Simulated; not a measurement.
# Ca4Si6Ag2B, revPBE: a self-consistent calculation at fixed positions

Program: an electronic-structure code (development build), plane waves with its own PAW datasets. The cell is a crystal's, with a point defect. It was generated, and needn't be a real material.

## Input

Lengths are in Å, energies in eV and positions fractional. Keys for the starting density, mixing and convergence are left out.

```yaml
crystal:
  lattice:
    - [-4.152292, 7.242314, -0.009813]
    - [4.18819, 0.014845, 4.393589]
    - [4.230966, 7.287771, -0.016429]
  atoms:
    - { symbol: Ca, position: [0.261226, 0.511218, 0.750673] }
    - { symbol: Ca, position: [0.747346, 0.490841, 0.250703] }
    - { symbol: Ca, position: [0.262316, 0.51312, 0.245016] }
    - { symbol: Ca, position: [0.74559, 0.492244, 0.756183] }
    - { symbol: Si, position: [0.84025, 0.991693, 0.326984] }
    - { symbol: Si, position: [0.158816, 0.993308, 0.676438] }
    - { symbol: Si, position: [0.669301, 0.991424, 0.168061] }
    - { symbol: Si, position: [0.311226, 0.983847, 0.847513] }
    - { symbol: Si, position: [0.15784, 0.991985, 0.169521] }
    - { symbol: Si, position: [0.840287, 0.997798, 0.835594] }
    - { symbol: Ag, position: [0.658295, 0.989034, 0.672528] }
    - { symbol: Ag, position: [0.339563, 0.990655, 0.333724] }
    - { symbol: B, position: [0.029818, 0.383401, 0.159981] }
kpoints:
  mp_grid: { grid: [3, 4, 3], shift: [0.5, 0.0, 0.0] }
magnetization:
  spin_polarized: false
scf:
  occupations: { method: cold, width: 0.0281 }
  lower_state_search: "off"
hamiltonian:
  pseudopotentials: { kind: paw }
  xc: revpbe
basis:
  ecutwfc: 420
```

## Result

- Free energy: -26458.6480 eV per cell, -2035.2806 eV per atom (its zero depends on the PAW datasets)
- Energy extrapolated to zero smearing: -26458.6478 eV per cell
- Valence electrons: 105
- k-points at the start of the run: 19
- Spin: not polarised

Electrons near each atom are the smooth valence density's integral over a sphere (radii in Å: Ca 1.40, Si 1.40, Ag 1.40, B 1.15). The spheres may overlap, only waves up to 11 Å⁻¹ are summed, and the values aren't ionic charges.

| Atom | Electrons |
|---|---|
| Ca 1 | 8.47 |
| Ca 2 | 8.49 |
| Ca 3 | 8.51 |
| Ca 4 | 8.38 |
| Si 5 | 4.00 |
| Si 6 | 3.45 |
| Si 7 | 3.43 |
| Si 8 | 3.39 |
| Si 9 | 3.43 |
| Si 10 | 3.42 |
| Ag 11 | 18.25 |
| Ag 12 | 18.29 |
| B 13 | 2.91 |

Long-wave Fourier components of the smooth valence density, as its integral over the cell times exp(-iG·r), in electrons:

| h k l | d, Å | Re | Im |
|---|---|---|---|
| 1 0 1 | 7.265 | -12.0 | -2.22 |
| 0 0 1 | 5.623 | -11.1 | -1.97 |
| 0 1 1 | 5.606 | -16.0 | 0.05 |
| 1 -1 0 | 5.585 | -16.4 | 2.90 |
| 1 0 0 | 5.582 | -13.5 | -0.70 |
| 0 1 0 | 4.397 | 13.7 | 1.61 |
| 1 -1 -1 | 4.191 | 24.1 | -1.53 |
| 1 0 2 | 3.805 | 24.6 | -2.48 |
| 1 1 2 | 3.794 | 23.1 | 2.98 |
| 2 -1 1 | 3.774 | 26.6 | -0.46 |
| 1 -1 1 | 3.768 | -11.3 | 2.92 |
| 2 0 1 | 3.767 | 25.5 | -2.31 |
| 1 1 1 | 3.756 | -13.1 | 0.33 |
| 0 1 2 | 3.648 | 5.08 | 0.82 |

This state isn't known to be the ground state.
